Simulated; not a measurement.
# Ga4Mn12C4, PBE: a self-consistent calculation at fixed positions

Program: an electronic-structure code (development build), plane waves with its own PAW datasets. The cell is a slab in vacuum. It was generated, and needn't be a real material.

## Input

Lengths are in Å, energies in eV and positions fractional. Keys for the starting density, mixing and convergence are left out.

```yaml
crystal:
  lattice:
    - [3.837749, 0.0, 0.0]
    - [0.001323, 3.830303, 0.0]
    - [0.0, 0.0, 24.002937]
  atoms:
    - { symbol: Ga, position: [0.972582, 0.95505, 0.043333] }
    - { symbol: Ga, position: [0.972048, 0.01024, 0.196137] }
    - { symbol: Ga, position: [0.045926, 0.964001, 0.36169] }
    - { symbol: Ga, position: [0.991307, 0.949545, 0.523684] }
    - { symbol: Mn, position: [0.003604, 0.504099, 0.121952] }
    - { symbol: Mn, position: [0.02041, 0.542738, 0.279798] }
    - { symbol: Mn, position: [0.012315, 0.504204, 0.446692] }
    - { symbol: Mn, position: [0.994527, 0.492098, 0.603383] }
    - { symbol: Mn, position: [0.510602, 0.05834, 0.116585] }
    - { symbol: Mn, position: [0.493724, 0.981977, 0.275181] }
    - { symbol: Mn, position: [0.504569, 0.003732, 0.438777] }
    - { symbol: Mn, position: [0.501601, 0.967794, 0.599529] }
    - { symbol: Mn, position: [0.460097, 0.512471, 0.036005] }
    - { symbol: Mn, position: [0.478267, 0.499787, 0.193686] }
    - { symbol: Mn, position: [0.470993, 0.487382, 0.366494] }
    - { symbol: Mn, position: [0.490809, 0.512194, 0.518834] }
    - { symbol: C, position: [0.474894, 0.519115, 0.124334] }
    - { symbol: C, position: [0.49847, 0.431072, 0.272844] }
    - { symbol: C, position: [0.542128, 0.490873, 0.440123] }
    - { symbol: C, position: [0.526423, 0.512568, 0.602975] }
kpoints:
  mp_grid: { grid: [5, 5, 1], shift: [0.5, 0.0, 0.0] }
magnetization:
  spin_polarized: false
scf:
  occupations: { method: fermi_dirac }
  lower_state_search: "off"
hamiltonian:
  pseudopotentials: { kind: paw }
  xc: pbe
basis:
  ecutwfc: 420
```

## Result

- Free energy: -62914.9637 eV per cell, -3145.7482 eV per atom (its zero depends on the PAW datasets)
- Energy extrapolated to zero smearing: -62914.3579 eV per cell
- Valence electrons: 248
- k-points at the start of the run: 13
- Spin: not polarised

Electrons near each atom are the smooth valence density's integral over a sphere (radii in Å: Ga 1.40, Mn 1.40, C 1.06). The spheres may overlap, only waves up to 11 Å⁻¹ are summed, and the values aren't ionic charges.

| Atom | Electrons |
|---|---|
| Ga 1 | 12.13 |
| Ga 2 | 12.25 |
| Ga 3 | 12.24 |
| Ga 4 | 12.29 |
| Mn 5 | 15.36 |
| Mn 6 | 15.04 |
| Mn 7 | 15.26 |
| Mn 8 | 14.96 |
| Mn 9 | 15.35 |
| Mn 10 | 15.30 |
| Mn 11 | 15.23 |
| Mn 12 | 15.10 |
| Mn 13 | 14.35 |
| Mn 14 | 15.71 |
| Mn 15 | 15.14 |
| Mn 16 | 15.15 |
| C 17 | 4.62 |
| C 18 | 4.28 |
| C 19 | 4.51 |
| C 20 | 4.23 |

Long-wave Fourier components of the smooth valence density, as its integral over the cell times exp(-iG·r), in electrons:

| h k l | d, Å | Re | Im |
|---|---|---|---|
| 0 0 1 | 24.003 | -49.2 | -98.4 |
| 0 0 2 | 12.002 | 30.9 | -42.3 |
| 0 0 3 | 8.001 | -14.5 | -3.69 |
| 0 0 4 | 6.001 | -12.3 | -25.4 |
| 0 0 5 | 4.801 | 13.3 | -14.1 |
| 0 0 6 | 4.000 | -18.2 | 10.3 |
| 1 0 0 | 3.838 | -17.9 | -6.99 |
| 0 1 0 | 3.830 | -19.4 | 10.2 |
| 1 0 1 | 3.790 | -2.68 | 9.22 |
| 1 0 -1 | 3.790 | 10.0 | -5.65 |
| 0 1 1 | 3.782 | 4.73 | -0.23 |
| 0 1 -1 | 3.782 | 4.01 | -12.5 |
| 1 0 2 | 3.655 | 3.28 | 2.87 |
| 1 0 -2 | 3.655 | -9.07 | 0.29 |

This state isn't known to be the ground state.
